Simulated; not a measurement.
# Li4S2O8, a composed functional: a self-consistent calculation at fixed positions

Program: an electronic-structure code (development build), plane waves with its own PAW datasets. The cell is a slab in vacuum. It was generated, and needn't be a real material.

## Input

Lengths are in Å, energies in eV and positions fractional. Keys for the starting density, mixing and convergence are left out.

```yaml
crystal:
  lattice:
    - [6.012732, 0.0, 0.0]
    - [0.034145, -5.288331, 0.0]
    - [0.0, 0.0, 20.14475352]
  atoms:
    - { symbol: Li, position: [0.009516, 0.884395, 0.56271237] }
    - { symbol: Li, position: [0.520677, 0.889076, 0.56308792] }
    - { symbol: Li, position: [0.751885, 0.899004, 0.44277477] }
    - { symbol: Li, position: [0.256167, 0.392166, 0.48728979] }
    - { symbol: S, position: [0.760627, 0.393988, 0.50687157] }
    - { symbol: S, position: [0.250302, 0.905104, 0.42194609] }
    - { symbol: O, position: [0.447071, 0.894182, 0.46443781] }
    - { symbol: O, position: [0.948173, 0.401316, 0.46703708] }
    - { symbol: O, position: [0.563603, 0.400371, 0.46771789] }
    - { symbol: O, position: [0.063858, 0.90741, 0.4629948] }
    - { symbol: O, position: [0.775892, 0.159299, 0.54817681] }
    - { symbol: O, position: [0.277038, 0.611688, 0.57636855] }
    - { symbol: O, position: [0.270516, 0.15604, 0.57805391] }
    - { symbol: O, position: [0.764865, 0.610132, 0.54774453] }
kpoints:
  mp_grid: { grid: [3, 4, 1], shift: [0.5, 0.0, 0.0] }
magnetization:
  spin_polarized: false
scf:
  occupations: { method: fermi_dirac }
  lower_state_search: "off"
hamiltonian:
  pseudopotentials: { kind: paw }
  xc: { exchange: rpw86, correlation: vwn5 }
efield:
  axis: 3
  dipole_correction: true
basis:
  ecutwfc: 420
```

## Result

- Free energy: -7345.8438 eV per cell, -524.7031 eV per atom (its zero depends on the PAW datasets)
- Energy extrapolated to zero smearing: -7345.6967 eV per cell
- Valence electrons: 72
- k-points at the start of the run: 7
- Spin: not polarised

Electrons near each atom are the smooth valence density's integral over a sphere (radii in Å: Li 1.40, S 1.32, O 0.95). The spheres may overlap, only waves up to 11 Å⁻¹ are summed, and the values aren't ionic charges.

| Atom | Electrons |
|---|---|
| Li 1 | 3.07 |
| Li 2 | 3.12 |
| Li 3 | 3.07 |
| Li 4 | 3.37 |
| S 5 | 11.27 |
| S 6 | 8.02 |
| O 7 | 5.95 |
| O 8 | 6.15 |
| O 9 | 6.08 |
| O 10 | 6.05 |
| O 11 | 5.96 |
| O 12 | 5.30 |
| O 13 | 5.29 |
| O 14 | 6.10 |

Long-wave Fourier components of the smooth valence density, as its integral over the cell times exp(-iG·r), in electrons:

| h k l | d, Å | Re | Im |
|---|---|---|---|
| 0 0 1 | 20.145 | -67.4 | 2.66 |
| 0 0 2 | 10.072 | 54.8 | -4.34 |
| 0 0 3 | 6.715 | -37.4 | 4.30 |
| 1 0 0 | 6.013 | -0.02 | -0.02 |
| 1 0 1 | 5.761 | -0.07 | -1.63 |
| 1 0 -1 | 5.761 | -0.13 | -0.82 |
| 0 1 0 | 5.288 | 1.10 | 0.37 |
| 1 0 2 | 5.163 | 0.69 | 5.01 |
| 1 0 -2 | 5.163 | 0.12 | 3.73 |
| 0 1 1 | 5.115 | 0.95 | -1.96 |
| 0 1 -1 | 5.115 | -1.88 | 2.00 |
| 0 0 4 | 5.036 | 19.0 | -2.25 |
| 0 1 2 | 4.682 | -3.56 | 2.27 |
| 0 1 -2 | 4.682 | 1.14 | -4.40 |

This state isn't known to be the ground state.
